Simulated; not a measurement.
# KIn3C2S8, revPBE: a self-consistent calculation at fixed positions

Program: an electronic-structure code (development build), plane waves with its own PAW datasets. The cell is a known structure type with other elements put in, at an estimated volume. It was generated, and needn't be a real material.

## Input

Lengths are in Å, energies in eV and positions fractional. Keys for the starting density, mixing and convergence are left out.

```yaml
crystal:
  lattice:
    - [3.748459, 6.492521, 0.0]
    - [-3.748459, 6.492521, 0.0]
    - [0.0, 0.0, 6.037288]
  atoms:
    - { symbol: K, position: [0.0, 0.0, 0.5] }
    - { symbol: In, position: [0.5, 0.5, 0.0] }
    - { symbol: In, position: [0.0, 0.5, 0.0] }
    - { symbol: In, position: [0.5, 0.0, 0.0] }
    - { symbol: C, position: [0.66667, 0.66666, 0.5976] }
    - { symbol: C, position: [0.33333, 0.33334, 0.4024] }
    - { symbol: S, position: [0.66667, 0.66666, 0.2346] }
    - { symbol: S, position: [0.33333, 0.33334, 0.7654] }
    - { symbol: S, position: [0.82064, 0.35872, 0.7614] }
    - { symbol: S, position: [0.82064, 0.82064, 0.7614] }
    - { symbol: S, position: [0.35872, 0.82064, 0.7614] }
    - { symbol: S, position: [0.17936, 0.64128, 0.2386] }
    - { symbol: S, position: [0.64128, 0.17936, 0.2386] }
    - { symbol: S, position: [0.17936, 0.17936, 0.2386] }
kpoints:
  mp_grid: { grid: [3, 3, 3], shift: [0.0, 0.0, 0.0] }
magnetization:
  spin_polarized: false
scf:
  occupations: { method: fermi_dirac }
  lower_state_search: "off"
hamiltonian:
  pseudopotentials: { kind: paw }
  xc: revpbe
basis:
  ecutwfc: 420
```

## Result

- Free energy: -26088.7730 eV per cell, -1863.4838 eV per atom (its zero depends on the PAW datasets)
- Energy extrapolated to zero smearing: -26088.6947 eV per cell
- Valence electrons: 104
- k-points at the start of the run: 7
- Spin: not polarised

Electrons near each atom are the smooth valence density's integral over a sphere (radii in Å: K 1.40, In 1.40, C 1.06, S 1.32). The spheres may overlap, only waves up to 11 Å⁻¹ are summed, and the values aren't ionic charges.

| Atom | Electrons |
|---|---|
| K 1 | 8.02 |
| In 2 | 11.57 |
| In 3 | 11.57 |
| In 4 | 11.57 |
| C 5 | 3.20 |
| C 6 | 3.20 |
| S 7 | 5.34 |
| S 8 | 5.34 |
| S 9 | 5.31 |
| S 10 | 5.31 |
| S 11 | 5.31 |
| S 12 | 5.31 |
| S 13 | 5.31 |
| S 14 | 5.31 |

Long-wave Fourier components of the smooth valence density, as its integral over the cell times exp(-iG·r), in electrons:

| h k l | d, Å | Re | Im |
|---|---|---|---|
| 1 0 0 | 6.492 | -9.74 | 0.00 |
| 0 1 0 | 6.492 | -9.74 | 0.00 |
| 1 1 0 | 6.492 | -9.74 | 0.00 |
| 0 0 1 | 6.037 | 22.9 | 0.00 |
| 0 1 1 | 4.421 | -18.6 | 0.00 |
| 0 1 -1 | 4.421 | -9.96 | 0.00 |
| 1 0 1 | 4.421 | -18.6 | 0.00 |
| 1 0 -1 | 4.421 | -9.96 | 0.00 |
| 1 1 1 | 4.421 | -9.96 | 0.00 |
| 1 1 -1 | 4.421 | -18.6 | 0.00 |
| 1 -1 0 | 3.748 | 2.71 | 0.00 |
| 2 1 0 | 3.748 | 2.71 | 0.00 |
| 1 2 0 | 3.748 | 2.71 | 0.00 |
| 2 0 0 | 3.246 | 15.5 | 0.00 |

This state isn't known to be the ground state.
